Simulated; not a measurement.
# O6Tl6Au, a composed functional: a self-consistent calculation at fixed positions

Program: an electronic-structure code (development build), plane waves with its own PAW datasets. The cell is a known structure type with other elements put in, then strained and with its atoms displaced. It was generated, and needn't be a real material.

## Input

Lengths are in Å, energies in eV and positions fractional. Keys for the starting density, mixing and convergence are left out.

```yaml
crystal:
  lattice:
    - [4.701034, 2.784958, 3.092188]
    - [-4.656007, 2.725815, 3.075478]
    - [-0.028706, -5.503858, 3.077711]
  atoms:
    - { symbol: O, position: [0.288619, 0.943744, 0.113331] }
    - { symbol: O, position: [0.11927, 0.28521, 0.957243] }
    - { symbol: O, position: [0.937452, 0.120758, 0.276333] }
    - { symbol: O, position: [0.7077, 0.052835, 0.883088] }
    - { symbol: O, position: [0.884808, 0.726417, 0.055054] }
    - { symbol: O, position: [0.034837, 0.89016, 0.728944] }
    - { symbol: Tl, position: [0.154811, 0.299138, 0.566151] }
    - { symbol: Tl, position: [0.556846, 0.146868, 0.276614] }
    - { symbol: Tl, position: [0.295577, 0.565704, 0.149506] }
    - { symbol: Tl, position: [0.841473, 0.7178, 0.426773] }
    - { symbol: Tl, position: [0.435236, 0.837437, 0.71006] }
    - { symbol: Tl, position: [0.720334, 0.415887, 0.845399] }
    - { symbol: Au, position: [0.998424, 0.004833, 0.004523] }
kpoints:
  mp_grid: { grid: [3, 3, 3], shift: [0.0, 0.0, 0.0] }
magnetization:
  spin_polarized: false
scf:
  occupations: { method: fermi_dirac, width: 0.0469 }
  lower_state_search: "off"
hamiltonian:
  pseudopotentials: { kind: paw }
  xc: { exchange: { rpbe: 0.31, b88: 0.69 }, correlation: pbe }
total_charge: 1
basis:
  ecutwfc: 420
```

## Result

- Free energy: -85460.7715 eV per cell, -6573.9055 eV per atom (its zero depends on the PAW datasets)
- Energy extrapolated to zero smearing: -85460.7545 eV per cell
- Valence electrons: 132
- k-points at the start of the run: 14
- Spin: not polarised

Electrons near each atom are the smooth valence density's integral over a sphere (radii in Å: O 0.95, Tl 1.40, Au 1.40). The spheres may overlap, only waves up to 11 Å⁻¹ are summed, and the values aren't ionic charges.

| Atom | Electrons |
|---|---|
| O 1 | 5.68 |
| O 2 | 5.70 |
| O 3 | 5.68 |
| O 4 | 5.67 |
| O 5 | 5.66 |
| O 6 | 5.69 |
| Tl 7 | 11.21 |
| Tl 8 | 11.32 |
| Tl 9 | 11.29 |
| Tl 10 | 11.22 |
| Tl 11 | 11.25 |
| Tl 12 | 11.22 |
| Au 13 | 19.26 |

Long-wave Fourier components of the smooth valence density, as its integral over the cell times exp(-iG·r), in electrons:

| h k l | d, Å | Re | Im |
|---|---|---|---|
| 0 0 1 | 6.155 | 22.3 | -1.16 |
| 1 0 0 | 6.140 | 19.5 | 0.85 |
| 0 1 0 | 6.084 | 20.8 | -0.79 |
| 1 0 -1 | 4.771 | 13.5 | -0.40 |
| 0 1 -1 | 4.720 | 13.9 | -0.50 |
| 1 -1 0 | 4.678 | 12.5 | 3.11 |
| 1 1 0 | 4.036 | 7.23 | 1.12 |
| 1 0 1 | 4.019 | 7.36 | 0.34 |
| 0 1 1 | 4.019 | 9.41 | -2.32 |
| 1 1 -1 | 3.772 | 6.48 | -0.77 |
| 1 -1 -1 | 3.737 | 4.72 | 1.01 |
| 1 -1 1 | 3.712 | 3.24 | -1.66 |
| 1 1 1 | 3.082 | 38.1 | 1.19 |
| 0 0 2 | 3.077 | 2.70 | -1.77 |

This state isn't known to be the ground state.
